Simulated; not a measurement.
# YB2Ru3, LDA: a self-consistent calculation at fixed positions

Program: an electronic-structure code (development build), plane waves with its own PAW datasets. The cell matches entry 1510826 of the Crystallography Open Database, at 1.023 times its volume per atom.

## Input

Lengths are in Å, energies in eV and positions fractional. Keys for the starting density, mixing and convergence are left out.

```yaml
crystal:
  lattice:
    - [5.5225788, 0.0, 0.0]
    - [-2.7612894, 4.78269833, 0.0]
    - [0.0, 0.0, 3.05097037]
  atoms:
    - { symbol: "Y", position: [0.0, 0.0, 0.0] }
    - { symbol: B, position: [0.3333, 0.6667, 0.0] }
    - { symbol: B, position: [0.6666, 0.3333, 0.0] }
    - { symbol: Ru, position: [0.5, 0.0, 0.5], spin: 2, spin_axis: [-0.23025, -0.9508, -0.20726] }
    - { symbol: Ru, position: [0.5, 0.5, 0.5], spin: 2, spin_axis: [0.02759, -0.94495, 0.32606] }
    - { symbol: Ru, position: [0.0, 0.5, 0.5], spin: 2, spin_axis: [0.21061, 0.6094, -0.76438] }
kpoints:
  mp_grid: { grid: [4, 4, 6], shift: [0.0, 0.0, 0.0] }
magnetization:
  noncollinear: true
  spin_orbit: false
scf:
  occupations: { method: fermi_dirac }
hamiltonian:
  pseudopotentials: { kind: paw }
  xc: lda
basis:
  ecutwfc: 420
```

## Result

- Free energy: -21322.6494 eV per cell, -3553.7749 eV per atom (its zero depends on the PAW datasets)
- Energy extrapolated to zero smearing: -21322.5782 eV per cell
- Valence electrons: 65
- k-points at the start of the run: 64
- Spin: spinor wavefunctions, with every site's spin moment under 0.01 μB

Electrons near each atom are the smooth valence density's integral over a sphere (radii in Å: Y 1.40, B 1.15, Ru 1.40). The spheres may overlap, only waves up to 11 Å⁻¹ are summed, and the values aren't ionic charges.

| Atom | Electrons |
|---|---|
| Y 1 | 8.96 |
| B 2 | 3.09 |
| B 3 | 3.09 |
| Ru 4 | 15.47 |
| Ru 5 | 15.47 |
| Ru 6 | 15.47 |

Long-wave Fourier components of the smooth valence density, as its integral over the cell times exp(-iG·r), in electrons:

| h k l | d, Å | Re | Im |
|---|---|---|---|
| 0 1 0 | 4.783 | -7.27 | 0.00 |
| 1 0 0 | 4.783 | -7.27 | 0.00 |
| 1 -1 0 | 4.783 | -7.27 | 0.00 |
| 0 0 1 | 3.051 | -21.2 | 0.00 |
| 1 1 0 | 2.761 | -1.97 | 0.00 |
| 1 -2 0 | 2.761 | -1.97 | 0.00 |
| 2 -1 0 | 2.761 | -1.97 | 0.00 |
| 0 1 1 | 2.572 | 11.5 | 0.00 |
| 0 1 -1 | 2.572 | 11.5 | 0.00 |
| 1 0 1 | 2.572 | 11.5 | 0.00 |
| 1 0 -1 | 2.572 | 11.5 | 0.00 |
| 1 -1 1 | 2.572 | 11.5 | 0.00 |
| 1 -1 -1 | 2.572 | 11.5 | 0.00 |
| 0 2 0 | 2.391 | 25.4 | 0.00 |

This state isn't known to be the ground state.
